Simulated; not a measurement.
# F6Rb2Co, PBE: a self-consistent calculation at fixed positions

Program: an electronic-structure code (development build), plane waves with its own PAW datasets. The cell is strained, with displaced atoms. It was generated, and needn't be a real material.

## Input

Lengths are in Å, energies in eV and positions fractional. Keys for the starting density, mixing and convergence are left out.

```yaml
crystal:
  lattice:
    - [0.062344, 4.362158, 4.365761]
    - [4.33164, 0.028273, 4.399833]
    - [4.311707, 4.376297, 0.048206]
  atoms:
    - { symbol: F, position: [0.776234, 0.185969, 0.173534] }
    - { symbol: F, position: [0.19433, 0.792297, 0.188458] }
    - { symbol: F, position: [0.17952, 0.78806, 0.829094] }
    - { symbol: F, position: [0.798542, 0.172035, 0.816235] }
    - { symbol: F, position: [0.214173, 0.176276, 0.817227] }
    - { symbol: F, position: [0.784353, 0.797489, 0.20938] }
    - { symbol: Rb, position: [0.245122, 0.224289, 0.284341] }
    - { symbol: Rb, position: [0.724591, 0.762137, 0.750138] }
    - { symbol: Co, position: [0.976653, 0.036079, 0.988676] }
kpoints:
  mp_grid: { grid: [4, 4, 4], shift: [0.0, 0.5, 0.0] }
magnetization:
  spin_polarized: false
scf:
  occupations: { method: fermi_dirac }
  lower_state_search: "off"
hamiltonian:
  pseudopotentials: { kind: paw }
  xc: pbe
basis:
  ecutwfc: 420
```

## Result

- Free energy: -16510.6545 eV per cell, -1834.5172 eV per atom (its zero depends on the PAW datasets)
- Energy extrapolated to zero smearing: -16510.5280 eV per cell
- Valence electrons: 77
- k-points at the start of the run: 32
- Spin: not polarised

Electrons near each atom are the smooth valence density's integral over a sphere (radii in Å: F 0.96, Rb 1.40, Co 1.39). The spheres may overlap, only waves up to 11 Å⁻¹ are summed, and the values aren't ionic charges.

| Atom | Electrons |
|---|---|
| F 1 | 7.10 |
| F 2 | 6.70 |
| F 3 | 6.73 |
| F 4 | 6.92 |
| F 5 | 6.78 |
| F 6 | 6.68 |
| Rb 7 | 7.44 |
| Rb 8 | 7.46 |
| Co 9 | 21.94 |

Long-wave Fourier components of the smooth valence density, as its integral over the cell times exp(-iG·r), in electrons:

| h k l | d, Å | Re | Im |
|---|---|---|---|
| 1 1 1 | 5.059 | 29.3 | 1.86 |
| 0 1 0 | 5.015 | 29.5 | -1.68 |
| 0 0 1 | 4.984 | 28.7 | 0.67 |
| 1 0 0 | 4.962 | 24.5 | 2.55 |
| 1 1 0 | 4.358 | 16.7 | 0.78 |
| 1 0 1 | 4.355 | 17.4 | 3.73 |
| 0 1 1 | 4.290 | 18.6 | -0.80 |
| 1 2 1 | 3.087 | 15.4 | -2.66 |
| 2 1 1 | 3.085 | 12.6 | 5.19 |
| 0 1 -1 | 3.076 | 14.9 | -3.77 |
| 1 1 2 | 3.071 | 17.9 | -2.85 |
| 1 -1 0 | 3.041 | 13.4 | 4.32 |
| 1 0 -1 | 3.029 | 14.6 | 1.06 |
| 2 2 1 | 2.643 | 11.3 | 1.14 |

This state isn't known to be the ground state.
